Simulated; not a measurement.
# Rb4HgP2, r2SCAN: a self-consistent calculation at fixed positions

Program: an electronic-structure code (development build), plane waves with its own PAW datasets. The cell is a known structure type with other elements put in, then strained and with its atoms displaced. It was generated, and needn't be a real material.

## Input

Lengths are in Å, energies in eV and positions fractional. Keys for the starting density, mixing and convergence are left out.

```yaml
crystal:
  lattice:
    - [3.053314, 5.364031, 0.080111]
    - [-2.991098, 5.32811, 0.026294]
    - [0.064598, -3.466631, 8.865042]
  atoms:
    - { symbol: Rb, position: [0.372781, 0.375612, 0.153489] }
    - { symbol: Rb, position: [0.630158, 0.590413, 0.833463] }
    - { symbol: Hg, position: [0.975782, 0.003097, 0.000169] }
    - { symbol: P, position: [0.095219, 0.090371, 0.27408] }
    - { symbol: P, position: [0.912686, 0.913676, 0.742599] }
    - { symbol: Rb, position: [0.201829, 0.232762, 0.627361] }
    - { symbol: Rb, position: [0.780742, 0.784452, 0.367428] }
kpoints:
  mp_grid: { grid: [4, 4, 2], shift: [0.0, 0.5, 0.0] }
magnetization:
  spin_polarized: false
scf:
  occupations: { method: fermi_dirac, width: 0.0361 }
  lower_state_search: "off"
hamiltonian:
  pseudopotentials: { kind: paw }
  xc: r2scan
basis:
  ecutwfc: 500
```

## Result

- Free energy: -28461.1893 eV per cell, -4065.8842 eV per atom (its zero depends on the PAW datasets)
- Energy extrapolated to zero smearing: -28461.1893 eV per cell
- Valence electrons: 66
- k-points at the start of the run: 16
- Spin: not polarised

Electrons near each atom are the smooth valence density's integral over a sphere (radii in Å: Rb 1.40, Hg 1.40, P 1.39). The spheres may overlap, only waves up to 11 Å⁻¹ are summed, and the values aren't ionic charges.

| Atom | Electrons |
|---|---|
| Rb 1 | 7.46 |
| Rb 2 | 7.46 |
| Hg 3 | 18.79 |
| P 4 | 4.35 |
| P 5 | 4.48 |
| Rb 6 | 7.47 |
| Rb 7 | 7.47 |

Long-wave Fourier components of the smooth valence density, as its integral over the cell times exp(-iG·r), in electrons:

| h k l | d, Å | Re | Im |
|---|---|---|---|
| 0 0 1 | 8.898 | 15.5 | 0.17 |
| 1 1 -1 | 5.220 | 17.5 | 1.72 |
| 1 0 0 | 5.212 | 17.4 | 2.66 |
| 0 1 0 | 5.132 | 15.4 | -1.62 |
| 1 1 0 | 4.998 | 9.00 | 2.17 |
| 0 1 -1 | 4.883 | 10.6 | 0.65 |
| 1 0 -1 | 4.872 | 11.6 | 2.03 |
| 0 0 2 | 4.449 | 3.10 | 0.26 |
| 1 0 1 | 4.198 | 6.16 | 2.70 |
| 1 1 -2 | 4.130 | 5.94 | 1.47 |
| 0 1 1 | 4.108 | 7.76 | -1.92 |
| 1 1 1 | 3.817 | 28.6 | 3.89 |
| 0 1 -2 | 3.749 | 29.3 | -1.38 |
| 1 0 -2 | 3.708 | 29.2 | 1.15 |

This state isn't known to be the ground state.
